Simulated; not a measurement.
# Ag3IPt, r2SCAN: a self-consistent calculation at fixed positions

Program: an electronic-structure code (development build), plane waves with its own PAW datasets. The cell is a known structure type with other elements put in, at an estimated volume. It was generated, and needn't be a real material.

## Input

Lengths are in Å, energies in eV and positions fractional. Keys for the starting density, mixing and convergence are left out.

```yaml
crystal:
  lattice:
    - [4.799918, 0.0, 0.0]
    - [0.0, 4.799918, 0.0]
    - [0.0, 0.0, 4.799918]
  atoms:
    - { symbol: Ag, position: [0.515, 0.399, 0.016] }
    - { symbol: Ag, position: [0.016, 0.515, 0.399] }
    - { symbol: Ag, position: [0.399, 0.016, 0.515] }
    - { symbol: I, position: [0.0, 0.0, 0.0] }
    - { symbol: Pt, position: [0.536, 0.536, 0.536] }
kpoints:
  mp_grid: { grid: [4, 4, 4], shift: [0.0, 0.0, 0.0] }
magnetization:
  spin_polarized: false
scf:
  occupations: { method: fermi_dirac }
  lower_state_search: "off"
hamiltonian:
  pseudopotentials: { kind: paw }
  xc: r2scan
basis:
  ecutwfc: 500
```

## Result

- Free energy: -42874.0914 eV per cell, -8574.8183 eV per atom (its zero depends on the PAW datasets)
- Energy extrapolated to zero smearing: -42874.0823 eV per cell
- Valence electrons: 92
- k-points at the start of the run: 14
- Spin: not polarised

Electrons near each atom are the smooth valence density's integral over a sphere (radii in Å: Ag 1.40, I 1.40, Pt 1.40). The spheres may overlap, only waves up to 11 Å⁻¹ are summed, and the values aren't ionic charges.

| Atom | Electrons |
|---|---|
| Ag 1 | 18.19 |
| Ag 2 | 18.19 |
| Ag 3 | 18.19 |
| I 4 | 15.04 |
| Pt 5 | 17.43 |

Long-wave Fourier components of the smooth valence density, as its integral over the cell times exp(-iG·r), in electrons:

| h k l | d, Å | Re | Im |
|---|---|---|---|
| 0 0 1 | 4.800 | -13.7 | -6.28 |
| 0 1 0 | 4.800 | -13.7 | -6.28 |
| 1 0 0 | 4.800 | -13.7 | -6.28 |
| 0 1 1 | 3.394 | 8.57 | -2.54 |
| 0 1 -1 | 3.394 | 9.61 | -18.2 |
| 1 0 1 | 3.394 | 8.57 | -2.54 |
| 1 0 -1 | 3.394 | 9.61 | 18.2 |
| 1 1 0 | 3.394 | 8.57 | -2.54 |
| 1 -1 0 | 3.394 | 9.61 | -18.2 |
| 1 1 1 | 2.771 | 33.8 | 21.5 |
| 1 1 -1 | 2.771 | 26.7 | 7.58 |
| 1 -1 1 | 2.771 | 26.7 | 7.58 |
| 1 -1 -1 | 2.771 | 26.7 | -7.58 |
| 0 0 2 | 2.400 | 39.3 | 2.24 |

This state isn't known to be the ground state.
